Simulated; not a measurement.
# SbS4Cu3, revPBE: a self-consistent calculation at fixed positions

Program: an electronic-structure code (development build), plane waves with its own PAW datasets. The cell matches entry 1538022 of the Crystallography Open Database, at 0.986 times its volume per atom.

## Input

Lengths are in Å, energies in eV and positions fractional. Keys for the starting density, mixing and convergence are left out.

```yaml
crystal:
  lattice:
    - [-2.67710728, 2.67710728, 5.35421456]
    - [2.67710728, -2.67710728, 5.35421456]
    - [2.67710728, 2.67710728, -5.35421456]
  atoms:
    - { symbol: Sb, position: [0.0, 0.0, 0.0] }
    - { symbol: S, position: [0.375, 0.375, 0.5] }
    - { symbol: S, position: [0.625, 0.125, 0.0] }
    - { symbol: S, position: [0.875, 0.875, 0.5] }
    - { symbol: S, position: [0.125, 0.625, 0.0] }
    - { symbol: Cu, position: [0.75, 0.25, 0.5], spin: 1, spin_axis: [-0.90259, 0.22311, -0.36818] }
    - { symbol: Cu, position: [0.25, 0.75, 0.5], spin: 1, spin_axis: [0.19965, -0.49752, -0.84416] }
    - { symbol: Cu, position: [0.5, 0.5, 0.0], spin: 1, spin_axis: [0.42764, 0.79941, 0.42197] }
kpoints:
  mp_grid: { grid: [4, 4, 5], shift: [0.5, 0.5, 0.0] }
magnetization:
  noncollinear: true
  spin_orbit: false
scf:
  occupations: { method: fermi_dirac }
hamiltonian:
  pseudopotentials: { kind: paw }
  xc: revpbe
basis:
  ecutwfc: 420
```

## Result

- Free energy: -29996.7848 eV per cell, -3749.5981 eV per atom (its zero depends on the PAW datasets)
- Energy extrapolated to zero smearing: -29996.7798 eV per cell
- Valence electrons: 96
- k-points at the start of the run: 80
- Spin: spinor wavefunctions, with every site's spin moment under 0.01 μB

Electrons near each atom are the smooth valence density's integral over a sphere (radii in Å: Sb 1.40, S 1.32, Cu 1.40). The spheres may overlap, only waves up to 11 Å⁻¹ are summed, and the values aren't ionic charges.

| Atom | Electrons |
|---|---|
| Sb 1 | 13.44 |
| S 2 | 5.51 |
| S 3 | 5.51 |
| S 4 | 5.51 |
| S 5 | 5.51 |
| Cu 6 | 18.72 |
| Cu 7 | 18.72 |
| Cu 8 | 18.74 |

Long-wave Fourier components of the smooth valence density, as its integral over the cell times exp(-iG·r), in electrons:

| h k l | d, Å | Re | Im |
|---|---|---|---|
| 1 1 -1 | 5.354 | -5.08 | 0.00 |
| 0 1 0 | 4.789 | -5.27 | 0.00 |
| 0 1 -1 | 4.789 | -5.27 | 0.00 |
| 1 0 0 | 4.789 | -5.27 | 0.00 |
| 1 0 -1 | 4.789 | -5.27 | 0.00 |
| 0 0 1 | 3.786 | -5.70 | 0.00 |
| 1 -1 0 | 3.786 | -5.70 | 0.00 |
| 0 2 -1 | 3.091 | 53.3 | -11.0 |
| 1 1 0 | 3.091 | 53.3 | 11.0 |
| 1 1 -2 | 3.091 | 53.3 | 11.0 |
| 2 0 -1 | 3.091 | 53.3 | -11.0 |
| 1 2 -2 | 2.970 | -5.91 | 0.00 |
| 1 2 -1 | 2.970 | -5.91 | 0.00 |
| 2 1 -2 | 2.970 | -5.91 | 0.00 |

This state isn't known to be the ground state.
